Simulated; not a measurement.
# Te4CdAl2, PBE: a self-consistent calculation at fixed positions

Program: an electronic-structure code (development build), plane waves with its own PAW datasets. The cell is strained, with displaced atoms. It was generated, and needn't be a real material.

## Input

Lengths are in Å, energies in eV and positions fractional. Keys for the starting density, mixing and convergence are left out.

```yaml
crystal:
  lattice:
    - [-0.000501, 6.085905, -0.000206]
    - [6.085581, -0.000501, -0.000882]
    - [3.043436, 3.042911, -6.180508]
  atoms:
    - { symbol: Te, position: [0.335685, 0.384459, 0.763604] }
    - { symbol: Te, position: [0.634601, 0.133955, 0.236945] }
    - { symbol: Te, position: [0.898281, 0.885484, 0.732295] }
    - { symbol: Te, position: [0.132418, 0.623087, 0.241463] }
    - { symbol: Cd, position: [0.998276, 0.997485, 0.010828] }
    - { symbol: Al, position: [0.745689, 0.238252, 0.508777] }
    - { symbol: Al, position: [0.492626, 0.473161, 0.98656] }
kpoints:
  mp_grid: { grid: [4, 4, 3], shift: [0.5, 0.5, 0.0] }
magnetization:
  spin_polarized: false
scf:
  occupations: { method: fermi_dirac }
  lower_state_search: "off"
hamiltonian:
  pseudopotentials: { kind: paw }
  xc: pbe
basis:
  ecutwfc: 420
```

## Result

- Free energy: -37251.2250 eV per cell, -5321.6036 eV per atom (its zero depends on the PAW datasets)
- Energy extrapolated to zero smearing: -37251.2250 eV per cell
- Valence electrons: 90
- k-points at the start of the run: 24
- Spin: not polarised

Electrons near each atom are the smooth valence density's integral over a sphere (radii in Å: Te 1.40, Cd 1.40, Al 1.40). The spheres may overlap, only waves up to 11 Å⁻¹ are summed, and the values aren't ionic charges.

| Atom | Electrons |
|---|---|
| Te 1 | 14.26 |
| Te 2 | 14.26 |
| Te 3 | 14.18 |
| Te 4 | 14.21 |
| Cd 5 | 19.04 |
| Al 6 | 1.94 |
| Al 7 | 2.06 |

Long-wave Fourier components of the smooth valence density, as the integral over the cell of the density times exp(-iG·r), in electrons:

| h k l | d, Å | Re | Im |
|---|---|---|---|
| 0 0 1 | 6.180 | 19.4 | -1.07 |
| 0 1 1 | 5.460 | 13.4 | -0.99 |
| 1 0 1 | 5.460 | 17.2 | -0.79 |
| 1 0 0 | 5.460 | 19.6 | -1.60 |
| 0 1 0 | 5.459 | 15.2 | -2.35 |
| 1 -1 0 | 4.304 | 15.4 | 3.27 |
| 1 1 1 | 4.303 | 16.1 | -0.53 |
| 1 -1 -1 | 3.532 | 16.3 | -41.0 |
| 1 1 2 | 3.532 | 17.8 | -44.1 |
| 1 -1 1 | 3.531 | 12.9 | 41.4 |
| 1 1 0 | 3.531 | 18.3 | 42.9 |
| 0 1 2 | 3.412 | 16.6 | -5.43 |
| 1 0 2 | 3.412 | 14.2 | -1.08 |
| 1 0 -1 | 3.412 | 9.44 | -3.52 |

This state isn't known to be the ground state.
